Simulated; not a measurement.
# DyBr6LiRb2, PBE +U: a self-consistent calculation at fixed positions

Program: an electronic-structure code (development build), plane waves with its own PAW datasets. The cell is strained, with displaced atoms. It was generated, and needn't be a real material.

## Input

Lengths are in Å, energies in eV and positions fractional. Keys for the starting density, mixing and convergence are left out.

```yaml
crystal:
  lattice:
    - [0.122008, 7.921875, -0.061138]
    - [7.766516, 0.122008, -0.072984]
    - [3.996552, 4.065745, -5.716622]
  atoms:
    - { symbol: Dy, position: [0.002622, 0.986687, 0.997313] }
    - { symbol: Br, position: [0.25242, 0.241873, 0.486527] }
    - { symbol: Br, position: [0.728512, 0.789701, 0.509842] }
    - { symbol: Li, position: [0.491941, 0.487869, 0.975787] }
    - { symbol: Br, position: [0.25096, 0.210218, 0.017799] }
    - { symbol: Br, position: [0.278422, 0.778499, 0.964424] }
    - { symbol: Br, position: [0.76587, 0.71871, 0.025302] }
    - { symbol: Br, position: [0.737954, 0.236475, 0.002142] }
    - { symbol: Rb, position: [0.724102, 0.239006, 0.501356] }
    - { symbol: Rb, position: [0.239618, 0.710959, 0.503218] }
kpoints:
  mp_grid: { grid: [3, 3, 3], shift: [0.0, 0.5, 0.5] }
magnetization:
  spin_polarized: true
scf:
  occupations: { method: fermi_dirac }
hamiltonian:
  pseudopotentials: { kind: paw }
  xc: pbe
  hubbard:
    projectors: all-electron-ortho-atomic
    sites: [{ species: Dy, l: f, u_eff: 4.45 }]
basis:
  ecutwfc: 420
```

## Result

- Free energy: -34060.8446 eV per cell, -3406.0845 eV per atom (its zero depends on the PAW datasets)
- Energy extrapolated to zero smearing: -34060.8446 eV per cell
- Valence electrons: 83
- k-points at the start of the run: 14
- Spin: collinear
- Total spin moment of the cell: about 5.0 μB

Electrons near each atom are the smooth valence density's integral over a sphere (radii in Å: Dy 1.40, Br 1.40, Li 1.40, Rb 1.40). The spheres may overlap, only waves up to 11 Å⁻¹ are summed, and the values aren't ionic charges. The spin moments are the program's own, from other spheres that don't overlap.

| Atom | Electrons | Spin moment, μB |
|---|---|---|
| Dy 1 | 17.68 | 4.95 |
| Br 2 | 6.09 | 0.00 |
| Br 3 | 6.11 | 0.00 |
| Li 4 | 2.45 | 0.00 |
| Br 5 | 6.12 | 0.00 |
| Br 6 | 6.15 | 0.00 |
| Br 7 | 6.13 | 0.00 |
| Br 8 | 6.11 | 0.00 |
| Rb 9 | 7.43 | 0.00 |
| Rb 10 | 7.42 | 0.00 |

Eigenvalues of the Hubbard occupation matrices (spin up; spin down):

- Dy 1 4f: 1.00 1.00 1.00 1.00 1.00 1.00 1.00; 0.00 0.01 0.01 0.03 0.03 1.00 1.00

Long-wave Fourier components of the smooth valence density, as its integral over the cell times exp(-iG·r), in electrons:

| h k l | d, Å | Re | Im |
|---|---|---|---|
| 1 0 1 | 6.530 | 16.6 | -0.56 |
| 0 1 1 | 6.453 | 14.3 | 1.63 |
| 1 0 0 | 6.439 | 12.4 | -0.47 |
| 0 1 0 | 6.344 | 17.2 | 0.84 |
| 0 0 1 | 5.648 | 16.3 | 0.38 |
| 1 1 1 | 5.631 | 16.7 | -2.03 |
| 1 -1 0 | 5.460 | 15.6 | -2.40 |
| 1 1 2 | 4.037 | 18.8 | 7.10 |
| 2 0 1 | 3.959 | 19.0 | 5.76 |
| 1 1 0 | 3.941 | 18.4 | 2.28 |
| 1 -1 -1 | 3.930 | 19.2 | -3.88 |
| 1 -1 1 | 3.921 | 18.4 | -7.25 |
| 0 2 1 | 3.881 | 17.8 | 2.35 |
| 2 1 2 | 3.427 | 8.31 | 0.30 |

This state isn't known to be the ground state. An open f shell has many self-consistent states, and a run often ends in a higher one.
